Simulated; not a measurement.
# Be4Li4P4, a composed functional: a self-consistent calculation at fixed positions

Program: an electronic-structure code (development build), plane waves with its own PAW datasets. The cell is a slab in vacuum. It was generated, and needn't be a real material.

## Input

Lengths are in Å, energies in eV and positions fractional. Keys for the starting density, mixing and convergence are left out.

```yaml
crystal:
  lattice:
    - [3.69354, 0.0, 0.0]
    - [0.00506, 3.719781, 0.0]
    - [0.0, 0.0, 28.67554767]
  atoms:
    - { symbol: Be, position: [0.988032, 0.003794, 0.34615762] }
    - { symbol: Be, position: [0.977134, 0.062908, 0.55976961] }
    - { symbol: Be, position: [0.480262, 0.511535, 0.34503577] }
    - { symbol: Be, position: [0.486692, 0.533622, 0.56110286] }
    - { symbol: Li, position: [0.48734, 0.05139, 0.4862323] }
    - { symbol: Li, position: [0.467737, 0.077489, 0.7035802] }
    - { symbol: Li, position: [0.992291, 0.53314, 0.41943861] }
    - { symbol: Li, position: [0.962311, 0.562496, 0.63306724] }
    - { symbol: P, position: [0.498599, 0.019433, 0.38877066] }
    - { symbol: P, position: [0.485589, 0.063309, 0.60805019] }
    - { symbol: P, position: [0.005252, 0.510055, 0.2964198] }
    - { symbol: P, position: [0.972576, 0.550369, 0.51126183] }
kpoints:
  mp_grid: { grid: [5, 5, 1], shift: [0.0, 0.5, 0.0] }
magnetization:
  spin_polarized: false
scf:
  occupations: { method: fermi_dirac }
  lower_state_search: "off"
hamiltonian:
  pseudopotentials: { kind: paw }
  xc: { exchange: b88, correlation: lda }
efield:
  axis: 3
  dipole_correction: true
  amplitude: 0.186
basis:
  ecutwfc: 420
```

## Result

- Free energy: -4317.1565 eV per cell, -359.7630 eV per atom (its zero depends on the PAW datasets)
- Energy extrapolated to zero smearing: -4317.0871 eV per cell
- Valence electrons: 40
- k-points at the start of the run: 13
- Spin: not polarised

Electrons near each atom are the smooth valence density's integral over a sphere (radii in Å: Be 1.31, Li 1.40, P 1.39). The spheres may overlap, only waves up to 11 Å⁻¹ are summed, and the values aren't ionic charges.

| Atom | Electrons |
|---|---|
| Be 1 | 2.03 |
| Be 2 | 1.97 |
| Be 3 | 2.03 |
| Be 4 | 1.98 |
| Li 5 | 2.62 |
| Li 6 | 2.33 |
| Li 7 | 2.61 |
| Li 8 | 2.58 |
| P 9 | 4.76 |
| P 10 | 4.72 |
| P 11 | 4.35 |
| P 12 | 4.69 |

Long-wave Fourier components of the smooth valence density, as its integral over the cell times exp(-iG·r), in electrons:

| h k l | d, Å | Re | Im |
|---|---|---|---|
| 0 0 1 | 28.675 | -28.3 | -2.95 |
| 0 0 2 | 14.338 | 5.62 | 1.38 |
| 0 0 3 | 9.559 | 6.80 | 2.86 |
| 0 0 4 | 7.169 | -4.53 | -4.52 |
| 0 0 5 | 5.735 | -0.85 | 2.37 |
| 0 0 6 | 4.779 | 1.35 | 0.11 |
| 0 0 7 | 4.096 | -0.61 | -0.29 |
| 0 1 0 | 3.720 | -0.27 | -0.85 |
| 1 0 0 | 3.693 | -0.06 | 0.17 |
| 0 1 1 | 3.689 | 1.01 | 3.52 |
| 0 1 -1 | 3.689 | -1.17 | -2.85 |
| 1 0 1 | 3.663 | 0.25 | -3.82 |
| 1 0 -1 | 3.663 | 0.23 | 3.01 |
| 0 1 2 | 3.601 | -0.59 | -0.74 |

This state isn't known to be the ground state.
